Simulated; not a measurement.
# SePr, a composed functional: a self-consistent calculation at fixed positions

Program: an electronic-structure code (development build), plane waves with its own PAW datasets. The cell is a known structure type with other elements put in, then strained and with its atoms displaced. It was generated, and needn't be a real material.

## Input

Lengths are in Å, energies in eV and positions fractional. Keys for the starting density, mixing and convergence are left out.

```yaml
crystal:
  lattice:
    - [0.124557, 3.20137, 3.170231]
    - [3.056208, 0.183807, 3.110982]
    - [3.139792, 3.225704, 0.100222]
  atoms:
    - { symbol: Se, position: [0.547013, 0.473093, 0.510594] }
    - { symbol: Pr, position: [0.977773, 0.013216, 0.074054] }
kpoints:
  mp_grid: { grid: [5, 5, 5], shift: [0.5, 0.0, 0.5] }
magnetization:
  spin_polarized: false
scf:
  occupations: { method: fermi_dirac }
  lower_state_search: "off"
hamiltonian:
  pseudopotentials: { kind: paw }
  xc:
    exchange: { pbe: { weight: 1.0, kappa: 0.796, mu: 0.1192 } }
    correlation: pbesol
basis:
  ecutwfc: 420
```

## Result

- Free energy: -12261.3320 eV per cell, -6130.6660 eV per atom (its zero depends on the PAW datasets)
- Energy extrapolated to zero smearing: -12261.0883 eV per cell
- Valence electrons: 29
- k-points at the start of the run: 63
- Spin: not polarised

Electrons near each atom are the smooth valence density's integral over a sphere (radii in Å: Se 1.40, Pr 1.40). The spheres may overlap, only waves up to 11 Å⁻¹ are summed, and the values aren't ionic charges.

| Atom | Electrons |
|---|---|
| Se 1 | 15.11 |
| Pr 2 | 10.43 |

Long-wave Fourier components of the smooth valence density, as the integral over the cell of the density times exp(-iG·r), in electrons:

| h k l | d, Å | Re | Im |
|---|---|---|---|
| 1 1 1 | 3.714 | -5.46 | -0.53 |
| 0 0 1 | 3.560 | -5.85 | -2.34 |
| 1 0 0 | 3.519 | -4.69 | 4.47 |
| 0 1 0 | 3.433 | -5.02 | -2.56 |
| 1 0 1 | 3.113 | 16.0 | -5.84 |
| 1 1 0 | 3.087 | 16.8 | -1.07 |
| 0 1 1 | 3.030 | 15.7 | -1.83 |
| 2 1 1 | 2.250 | 11.0 | -4.98 |
| 1 1 2 | 2.248 | 10.6 | -4.79 |
| 1 2 1 | 2.174 | 11.1 | -1.65 |
| 1 0 -1 | 2.151 | 10.6 | -0.18 |
| 0 1 -1 | 2.139 | 10.9 | 3.06 |
| 1 -1 0 | 2.102 | 10.1 | -3.03 |
| 2 1 2 | 1.937 | -4.68 | 2.40 |

This state isn't known to be the ground state. Spin polarisation was switched off, and a magnetic state may lie much lower.
